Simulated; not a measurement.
# Zn2Au2S4Cs2, HSE06: a self-consistent calculation at fixed positions

Program: an electronic-structure code (development build), plane waves with its own PAW datasets. The cell is a known structure type with other elements put in, then strained and with its atoms displaced. It was generated, and needn't be a real material.

## Input

Lengths are in Å, energies in eV and positions fractional. Keys for the starting density, mixing and convergence are left out.

```yaml
crystal:
  lattice:
    - [6.483003, 0.013798, 0.01212]
    - [3.226773, -6.918323, 0.03608]
    - [-0.011114, 0.025788, -5.98364]
  atoms:
    - { symbol: Zn, position: [0.748401, 0.998651, 0.462042] }
    - { symbol: Zn, position: [0.251717, 0.960656, 0.522152] }
    - { symbol: Au, position: [0.474081, 0.979059, 0.028327] }
    - { symbol: Au, position: [0.955759, 0.002428, 0.015556] }
    - { symbol: S, position: [0.630556, 0.769565, 0.753315] }
    - { symbol: S, position: [0.869609, 0.207581, 0.708753] }
    - { symbol: S, position: [0.348059, 0.223333, 0.265471] }
    - { symbol: S, position: [0.114706, 0.785741, 0.294186] }
    - { symbol: Cs, position: [0.249365, 0.497814, 0.760238] }
    - { symbol: Cs, position: [0.721851, 0.529264, 0.172316] }
kpoints:
  mp_grid: { grid: [2, 2, 2], shift: [0, 0, 0] }
magnetization:
  spin_polarized: false
scf:
  occupations: { method: cold, width: 0.0211 }
hamiltonian:
  pseudopotentials: { kind: paw }
  xc: hse06
basis:
  ecutwfc: 420
```

## Result

The hybrid ran on the mesh above. Its free energy and density were then corrected to a 3×3×3 mesh, by adding the change that a PBE run showed between the two meshes.

- Free energy: -47910.8137 eV per cell, -4791.0814 eV per atom (its zero depends on the PAW datasets)
- Valence electrons: 104
- k-points at the start of the run: 8
- Spin: not polarised

Electrons near each atom are the smooth valence density's integral over a sphere (radii in Å: Zn 1.40, Au 1.40, S 1.32, Cs 1.40). The spheres may overlap, only waves up to 11 Å⁻¹ are summed, and the values aren't ionic charges.

| Atom | Electrons |
|---|---|
| Zn 1 | 10.95 |
| Zn 2 | 10.99 |
| Au 3 | 18.18 |
| Au 4 | 17.99 |
| S 5 | 5.46 |
| S 6 | 5.35 |
| S 7 | 5.42 |
| S 8 | 5.48 |
| Cs 9 | 6.69 |
| Cs 10 | 6.71 |

Long-wave Fourier components of the smooth valence density, as its integral over the cell times exp(-iG·r), in electrons:

| h k l | d, Å | Re | Im |
|---|---|---|---|
| 0 1 0 | 6.925 | 46.0 | 5.99 |
| 0 0 1 | 5.983 | 12.5 | -4.80 |
| 1 0 0 | 5.881 | -0.92 | 1.73 |
| 1 1 0 | 5.862 | 2.18 | -0.41 |
| 0 1 -1 | 4.547 | 6.93 | 6.01 |
| 0 1 1 | 4.508 | 7.77 | -5.73 |
| 1 1 -1 | 4.202 | -5.49 | -4.95 |
| 1 0 1 | 4.195 | -0.70 | 5.47 |
| 1 0 -1 | 4.194 | -2.91 | 2.86 |
| 1 1 1 | 4.173 | -1.15 | -0.79 |
| 1 -1 0 | 3.768 | -0.08 | 4.28 |
| 1 2 0 | 3.753 | 6.45 | -1.21 |
| 0 2 0 | 3.462 | 37.9 | 5.65 |
| 2 1 0 | 3.241 | 22.8 | 12.0 |

This state isn't known to be the ground state.
